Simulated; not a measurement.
# CoCl2, PBE: a self-consistent calculation at fixed positions

Program: an electronic-structure code (development build), plane waves with its own PAW datasets. The cell is strained, with displaced atoms. It was generated, and needn't be a real material.

## Input

Lengths are in Å, energies in eV and positions fractional. Keys for the starting density, mixing and convergence are left out.

```yaml
crystal:
  lattice:
    - [1.773858, 2.946533, -0.0099]
    - [-1.858251, 2.995257, -0.008226]
    - [-1.832864, 0.997501, 5.711689]
  atoms:
    - { symbol: Co, position: [0.024252, 0.005199, 0.005145] }
    - { symbol: Cl, position: [0.222031, 0.478818, 0.74846] }
    - { symbol: Cl, position: [0.78738, 0.515129, 0.241659] }
kpoints:
  mp_grid: { grid: [6, 6, 3], shift: [0.0, 0.5, 0.0] }
magnetization:
  spin_polarized: false
scf:
  occupations: { method: fermi_dirac }
  lower_state_search: "off"
hamiltonian:
  pseudopotentials: { kind: paw }
  xc: pbe
basis:
  ecutwfc: 420
```

## Result

- Free energy: -7285.9644 eV per cell, -2428.6548 eV per atom (its zero depends on the PAW datasets)
- Energy extrapolated to zero smearing: -7285.8733 eV per cell
- Valence electrons: 31
- k-points at the start of the run: 54
- Spin: not polarised

Electrons near each atom are the smooth valence density's integral over a sphere (radii in Å: Co 1.39, Cl 1.28). The spheres may overlap, only waves up to 11 Å⁻¹ are summed, and the values aren't ionic charges.

| Atom | Electrons |
|---|---|
| Co 1 | 16.29 |
| Cl 2 | 6.17 |
| Cl 3 | 6.18 |

Long-wave Fourier components of the smooth valence density, as its integral over the cell times exp(-iG·r), in electrons:

| h k l | d, Å | Re | Im |
|---|---|---|---|
| 0 0 1 | 5.714 | 15.6 | -0.47 |
| 0 1 1 | 3.084 | 13.3 | -0.80 |
| 1 0 0 | 3.011 | 13.8 | -1.95 |
| 0 1 0 | 2.948 | 5.69 | -0.54 |
| 1 1 0 | 2.929 | 10.0 | -2.26 |
| 1 0 -1 | 2.886 | 5.84 | -1.09 |
| 0 0 2 | 2.857 | 5.79 | -1.20 |
| 1 1 1 | 2.801 | 5.82 | -2.76 |
| 0 1 2 | 2.528 | 16.5 | -0.71 |
| 1 0 1 | 2.486 | 16.0 | -2.08 |
| 1 1 -1 | 2.448 | 15.6 | -1.89 |
| 0 1 -1 | 2.317 | 10.1 | 0.01 |
| 1 0 -2 | 2.288 | 9.55 | -0.83 |
| 1 1 2 | 2.238 | 11.2 | -2.56 |

This state isn't known to be the ground state.
